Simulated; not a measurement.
# CdSe, revPBE: a self-consistent calculation at fixed positions

Program: an electronic-structure code (development build), plane waves with its own PAW datasets. The cell is a known structure type with other elements put in, then strained and with its atoms displaced. It was generated, and needn't be a real material.

## Input

Lengths are in Å, energies in eV and positions fractional. Keys for the starting density, mixing and convergence are left out.

```yaml
crystal:
  lattice:
    - [-0.002235, 2.918639, 2.917231]
    - [2.914274, 0.000248, 2.914748]
    - [2.91502, 2.916901, -0.000498]
  atoms:
    - { symbol: Cd, position: [0.974496, 0.001653, 0.03303] }
    - { symbol: Se, position: [0.22044, 0.2577, 0.293477] }
kpoints:
  mp_grid: { grid: [5, 5, 5], shift: [0.5, 0.0, 0.0] }
magnetization:
  spin_polarized: false
scf:
  occupations: { method: fermi_dirac }
  lower_state_search: "off"
hamiltonian:
  pseudopotentials: { kind: paw }
  xc: revpbe
basis:
  ecutwfc: 420
```

## Result

- Free energy: -13734.5911 eV per cell, -6867.2956 eV per atom (its zero depends on the PAW datasets)
- Energy extrapolated to zero smearing: -13734.5911 eV per cell
- Valence electrons: 36
- k-points at the start of the run: 63
- Spin: not polarised

Electrons near each atom are the smooth valence density's integral over a sphere (radii in Å: Cd 1.40, Se 1.40). The spheres may overlap, only waves up to 11 Å⁻¹ are summed, and the values aren't ionic charges.

| Atom | Electrons |
|---|---|
| Cd 1 | 18.98 |
| Se 2 | 15.29 |

Long-wave Fourier components of the smooth valence density, as its integral over the cell times exp(-iG·r), in electrons:

| h k l | d, Å | Re | Im |
|---|---|---|---|
| 1 0 0 | 3.370 | 16.4 | -9.23 |
| 0 0 1 | 3.368 | 11.0 | -14.3 |
| 1 1 1 | 3.367 | 16.0 | 10.8 |
| 0 1 0 | 3.366 | 13.9 | -11.9 |
| 1 0 1 | 2.918 | 2.52 | 0.31 |
| 1 1 0 | 2.916 | 2.44 | 0.51 |
| 0 1 1 | 2.916 | 2.73 | 0.53 |
| 2 1 1 | 2.063 | 17.6 | 1.39 |
| 1 0 -1 | 2.063 | 16.2 | 7.00 |
| 1 -1 0 | 2.063 | 17.3 | 3.48 |
| 1 1 2 | 2.062 | 16.6 | -5.69 |
| 0 1 -1 | 2.062 | 17.2 | 3.66 |
| 1 2 1 | 2.061 | 17.4 | -2.11 |
| 2 0 1 | 1.760 | 7.03 | 7.59 |

This state isn't known to be the ground state.
